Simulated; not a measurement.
# PZnLi, a composed functional: a self-consistent calculation at fixed positions

Program: an electronic-structure code (development build), plane waves with its own PAW datasets. The cell is a crystal's, with a point defect. It was generated, and needn't be a real material.

## Input

Lengths are in Å, energies in eV and positions fractional. Keys for the starting density, mixing and convergence are left out.

```yaml
crystal:
  lattice:
    - [-0.019148, 2.890074, 2.85729]
    - [2.883025, -0.009477, 2.847619]
    - [2.886532, 2.883909, -0.012984]
  atoms:
    - { symbol: P, position: [0.807075, 0.821151, 0.61797] }
    - { symbol: Zn, position: [0.256732, 0.303997, 0.249447] }
    - { symbol: Li, position: [0.006492, 0.035433, 0.914397] }
kpoints:
  mp_grid: { grid: [5, 5, 5], shift: [0.5, 0.5, 0.0] }
magnetization:
  spin_polarized: false
scf:
  occupations: { method: fermi_dirac }
  lower_state_search: "off"
hamiltonian:
  pseudopotentials: { kind: paw }
  xc: { exchange: { rpw86: 0.12, pbe: 0.88 }, correlation: pbesol }
basis:
  ecutwfc: 420
```

## Result

- Free energy: -4293.3666 eV per cell, -1431.1222 eV per atom (its zero depends on the PAW datasets)
- Energy extrapolated to zero smearing: -4293.3522 eV per cell
- Valence electrons: 20
- k-points at the start of the run: 63
- Spin: not polarised

Electrons near each atom are the smooth valence density's integral over a sphere (radii in Å: P 1.39, Zn 1.40, Li 1.40). The spheres may overlap, only waves up to 11 Å⁻¹ are summed, and the values aren't ionic charges.

| Atom | Electrons |
|---|---|
| P 1 | 4.42 |
| Zn 2 | 11.10 |
| Li 3 | 3.34 |

Long-wave Fourier components of the smooth valence density, as its integral over the cell times exp(-iG·r), in electrons:

| h k l | d, Å | Re | Im |
|---|---|---|---|
| 1 0 0 | 3.341 | 2.43 | -6.84 |
| 0 0 1 | 3.331 | 0.05 | -6.39 |
| 0 1 0 | 3.326 | -0.04 | -6.77 |
| 1 1 1 | 3.311 | 5.24 | 6.57 |
| 0 1 1 | 2.894 | -7.53 | 2.71 |
| 1 0 1 | 2.892 | -8.05 | 0.49 |
| 1 1 0 | 2.859 | -6.90 | 3.70 |
| 1 -1 0 | 2.051 | 8.11 | 2.22 |
| 1 0 -1 | 2.042 | 7.87 | -1.41 |
| 1 1 2 | 2.040 | 7.26 | -1.11 |
| 0 1 -1 | 2.034 | 7.27 | -3.49 |
| 2 1 1 | 2.032 | 7.69 | -2.41 |
| 1 2 1 | 2.026 | 6.65 | -4.31 |
| 1 -1 -1 | 1.749 | -0.36 | 4.96 |

This state isn't known to be the ground state.
